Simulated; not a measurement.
# K4F10Sb2, r2SCAN: a self-consistent calculation at fixed positions

Program: an electronic-structure code (development build), plane waves with its own PAW datasets. The cell is a slab in vacuum. It was generated, and needn't be a real material.

## Input

Lengths are in Å, energies in eV and positions fractional. Keys for the starting density, mixing and convergence are left out.

```yaml
crystal:
  lattice:
    - [6.107401, 0.0, 0.0]
    - [0.169491, -6.344286, 0.0]
    - [0.0, 0.0, 19.499294]
  atoms:
    - { symbol: K, position: [0.818657, 0.764326, 0.049924] }
    - { symbol: K, position: [0.309626, 0.241511, 0.053353] }
    - { symbol: F, position: [0.557658, 0.955231, 0.140205] }
    - { symbol: F, position: [0.073293, 0.432026, 0.308942] }
    - { symbol: F, position: [0.533712, 0.023002, 0.307349] }
    - { symbol: F, position: [0.062892, 0.503491, 0.140406] }
    - { symbol: F, position: [0.02742, 0.018429, 0.303973] }
    - { symbol: F, position: [0.560416, 0.534744, 0.13708] }
    - { symbol: F, position: [0.067782, 0.989682, 0.138908] }
    - { symbol: F, position: [0.528887, 0.45147, 0.304973] }
    - { symbol: F, position: [0.316334, 0.765895, 0.06564] }
    - { symbol: F, position: [0.849556, 0.261761, 0.044052] }
    - { symbol: K, position: [0.783918, 0.213731, 0.171024] }
    - { symbol: K, position: [0.794104, 0.740609, 0.273259] }
    - { symbol: Sb, position: [0.274049, 0.742388, 0.169416] }
    - { symbol: Sb, position: [0.301484, 0.245302, 0.278035] }
kpoints:
  mp_grid: { grid: [3, 3, 1], shift: [0.5, 0.0, 0.0] }
magnetization:
  spin_polarized: false
scf:
  occupations: { method: fermi_dirac, width: 0.0215 }
  lower_state_search: "off"
hamiltonian:
  pseudopotentials: { kind: paw }
  xc: r2scan
basis:
  ecutwfc: 500
```

## Result

- Free energy: -27277.3978 eV per cell, -1704.8374 eV per atom (its zero depends on the PAW datasets)
- Energy extrapolated to zero smearing: -27277.3978 eV per cell
- Valence electrons: 136
- k-points at the start of the run: 5
- Spin: not polarised

Electrons near each atom are the smooth valence density's integral over a sphere (radii in Å: K 1.40, F 0.96, Sb 1.40). The spheres may overlap, only waves up to 11 Å⁻¹ are summed, and the values aren't ionic charges.

| Atom | Electrons |
|---|---|
| K 1 | 7.80 |
| K 2 | 7.79 |
| F 3 | 6.73 |
| F 4 | 6.76 |
| F 5 | 6.72 |
| F 6 | 6.72 |
| F 7 | 6.68 |
| F 8 | 6.70 |
| F 9 | 6.75 |
| F 10 | 6.73 |
| F 11 | 6.73 |
| F 12 | 6.68 |
| K 13 | 7.99 |
| K 14 | 7.88 |
| Sb 15 | 12.97 |
| Sb 16 | 13.18 |

Long-wave Fourier components of the smooth valence density, as the integral over the cell of the density times exp(-iG·r), in electrons:

| h k l | d, Å | Re | Im |
|---|---|---|---|
| 0 0 1 | 19.499 | 45.5 | -102 |
| 0 0 2 | 9.750 | -34.9 | -39.7 |
| 0 0 3 | 6.500 | 4.76 | -5.26 |
| 0 1 0 | 6.344 | 3.07 | -2.76 |
| 1 0 0 | 6.105 | -1.26 | -12.3 |
| 0 1 1 | 6.033 | -1.60 | 5.65 |
| 0 1 -1 | 6.033 | 4.15 | 10.1 |
| 1 0 1 | 5.826 | -9.75 | 1.20 |
| 1 0 -1 | 5.826 | 13.6 | -4.20 |
| 0 1 2 | 5.318 | 14.6 | 3.74 |
| 0 1 -2 | 5.318 | -15.9 | 6.01 |
| 1 0 2 | 5.174 | 0.53 | 7.75 |
| 1 0 -2 | 5.174 | 7.66 | 9.06 |
| 0 0 4 | 4.875 | -7.37 | -36.9 |

This state isn't known to be the ground state.
